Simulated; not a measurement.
# NdBa2OsO6, PBE: a self-consistent calculation at fixed positions

Program: an electronic-structure code (development build), plane waves with its own PAW datasets. The cell is a known structure type with other elements put in, at an estimated volume. It was generated, and needn't be a real material.

## Input

Lengths are in Å, energies in eV and positions fractional. Keys for the starting density, mixing and convergence are left out.

```yaml
crystal:
  lattice:
    - [0.0, 4.21721016, 4.21721016]
    - [4.21721016, 0.0, 4.21721016]
    - [4.21721016, 4.21721016, 0.0]
  atoms:
    - { symbol: Nd, position: [0.5, 0.5, 0.5] }
    - { symbol: Ba, position: [0.25, 0.25, 0.25] }
    - { symbol: Ba, position: [0.75, 0.75, 0.75] }
    - { symbol: Os, position: [0.0, 0.0, 0.0] }
    - { symbol: O, position: [0.767, 0.233, 0.233] }
    - { symbol: O, position: [0.233, 0.767, 0.233] }
    - { symbol: O, position: [0.233, 0.767, 0.767] }
    - { symbol: O, position: [0.767, 0.233, 0.767] }
    - { symbol: O, position: [0.233, 0.233, 0.767] }
    - { symbol: O, position: [0.767, 0.767, 0.233] }
kpoints:
  mp_grid: { grid: [4, 4, 4], shift: [0.0, 0.0, 0.0] }
magnetization:
  spin_polarized: true
scf:
  occupations: { method: fermi_dirac, width: 0.0528 }
hamiltonian:
  pseudopotentials: { kind: paw }
  xc: pbe
basis:
  ecutwfc: 420
```

## Result

- Free energy: -34028.4739 eV per cell, -3402.8474 eV per atom (its zero depends on the PAW datasets)
- Energy extrapolated to zero smearing: -34028.4604 eV per cell
- Valence electrons: 86
- k-points at the start of the run: 8
- Spin: collinear
- Total spin moment of the cell: about 0.3 μB

Electrons near each atom are the smooth valence density's integral over a sphere (radii in Å: Nd 1.40, Ba 1.40, Os 1.40, O 0.95). The spheres may overlap, only waves up to 11 Å⁻¹ are summed, and the values aren't ionic charges. The spin moments are the program's own, from other spheres that don't overlap.

| Atom | Electrons | Spin moment, μB |
|---|---|---|
| Nd 1 | 11.85 | 2.60 |
| Ba 2 | 7.36 | -0.01 |
| Ba 3 | 7.36 | -0.01 |
| Os 4 | 15.53 | -1.10 |
| O 5 | 5.71 | -0.10 |
| O 6 | 5.71 | -0.10 |
| O 7 | 5.71 | -0.10 |
| O 8 | 5.71 | -0.10 |
| O 9 | 5.71 | -0.10 |
| O 10 | 5.71 | -0.10 |

Long-wave Fourier components of the smooth valence density, as its integral over the cell times exp(-iG·r), in electrons:

| h k l | d, Å | Re | Im |
|---|---|---|---|
| 0 0 1 | 4.870 | 5.81 | 0.00 |
| 0 1 0 | 4.870 | 5.81 | 0.00 |
| 1 0 0 | 4.870 | 5.81 | 0.00 |
| 1 1 1 | 4.870 | 5.81 | 0.00 |
| 0 1 1 | 4.217 | 20.4 | 0.00 |
| 1 0 1 | 4.217 | 20.4 | 0.00 |
| 1 1 0 | 4.217 | 20.4 | 0.00 |
| 0 1 -1 | 2.982 | 13.5 | 0.00 |
| 1 0 -1 | 2.982 | 13.5 | 0.00 |
| 1 1 2 | 2.982 | 13.5 | 0.00 |
| 1 -1 0 | 2.982 | 13.5 | 0.00 |
| 1 2 1 | 2.982 | 13.5 | 0.00 |
| 2 1 1 | 2.982 | 13.5 | 0.00 |
| 0 1 2 | 2.543 | 1.38 | 0.00 |

This state isn't known to be the ground state. An open f shell has many self-consistent states, and a run often ends in a higher one.
